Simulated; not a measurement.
# Li3In4S8, a composed functional: a self-consistent calculation at fixed positions

Program: an electronic-structure code (development build), plane waves with its own PAW datasets. The cell is a crystal's, with a point defect. It was generated, and needn't be a real material.

## Input

Lengths are in Å, energies in eV and positions fractional. Keys for the starting density, mixing and convergence are left out.

```yaml
crystal:
  lattice:
    - [6.349737, -0.098774, -0.011908]
    - [-0.105075, 6.664725, -0.010516]
    - [-0.014807, -0.012292, 7.922838]
  atoms:
    - { symbol: Li, position: [0.590814, 0.078956, 0.338434] }
    - { symbol: Li, position: [0.619943, 0.605998, 0.136039] }
    - { symbol: Li, position: [0.030564, 0.421927, 0.866438] }
    - { symbol: In, position: [0.072364, 0.456029, 0.348259] }
    - { symbol: In, position: [0.107343, 0.896736, 0.110129] }
    - { symbol: In, position: [0.607967, 0.610504, 0.64227] }
    - { symbol: In, position: [0.605793, 0.098048, 0.851244] }
    - { symbol: S, position: [0.179041, 0.576057, 0.102269] }
    - { symbol: S, position: [0.168715, 0.043701, 0.337585] }
    - { symbol: S, position: [0.685641, 0.409556, 0.900806] }
    - { symbol: S, position: [0.644307, 0.941607, 0.580583] }
    - { symbol: S, position: [0.676569, 0.37688, 0.350974] }
    - { symbol: S, position: [0.657895, 0.913981, 0.147078] }
    - { symbol: S, position: [0.216539, 0.587928, 0.617464] }
    - { symbol: S, position: [0.18161, 0.0675, 0.893444] }
kpoints:
  mp_grid: { grid: [3, 3, 3], shift: [0.0, 0.0, 0.5] }
magnetization:
  spin_polarized: false
scf:
  occupations: { method: fermi_dirac }
  lower_state_search: "off"
hamiltonian:
  pseudopotentials: { kind: paw }
  xc: { exchange: { rpbe: 0.17, b88: 0.83 }, correlation: lyp }
basis:
  ecutwfc: 420
```

## Result

- Free energy: -30321.1540 eV per cell, -2021.4103 eV per atom (its zero depends on the PAW datasets)
- Energy extrapolated to zero smearing: -30321.0562 eV per cell
- Valence electrons: 109
- k-points at the start of the run: 14
- Spin: not polarised

Electrons near each atom are the smooth valence density's integral over a sphere (radii in Å: Li 1.40, In 1.40, S 1.32). The spheres may overlap, only waves up to 11 Å⁻¹ are summed, and the values aren't ionic charges.

| Atom | Electrons |
|---|---|
| Li 1 | 3.98 |
| Li 2 | 3.29 |
| Li 3 | 3.03 |
| In 4 | 11.60 |
| In 5 | 12.30 |
| In 6 | 11.55 |
| In 7 | 11.66 |
| S 8 | 5.69 |
| S 9 | 5.48 |
| S 10 | 5.61 |
| S 11 | 5.47 |
| S 12 | 5.35 |
| S 13 | 5.42 |
| S 14 | 5.31 |
| S 15 | 5.51 |

Long-wave Fourier components of the smooth valence density, as its integral over the cell times exp(-iG·r), in electrons:

| h k l | d, Å | Re | Im |
|---|---|---|---|
| 0 0 1 | 7.923 | 5.38 | -4.61 |
| 0 1 0 | 6.662 | -1.30 | 3.24 |
| 1 0 0 | 6.347 | -2.50 | 3.40 |
| 0 1 -1 | 5.107 | 14.3 | -0.95 |
| 0 1 1 | 5.091 | 18.3 | -2.00 |
| 1 0 -1 | 4.963 | 17.5 | 16.9 |
| 1 0 1 | 4.944 | -8.75 | -23.9 |
| 1 -1 0 | 4.669 | -10.3 | -1.05 |
| 1 1 0 | 4.525 | -0.89 | 0.41 |
| 1 -1 -1 | 4.024 | 0.21 | -14.8 |
| 1 -1 1 | 4.022 | -5.42 | -9.51 |
| 0 0 2 | 3.961 | -5.78 | 1.18 |
| 1 1 -1 | 3.938 | 7.38 | 4.41 |
| 1 1 1 | 3.921 | 9.88 | 4.57 |

This state isn't known to be the ground state.
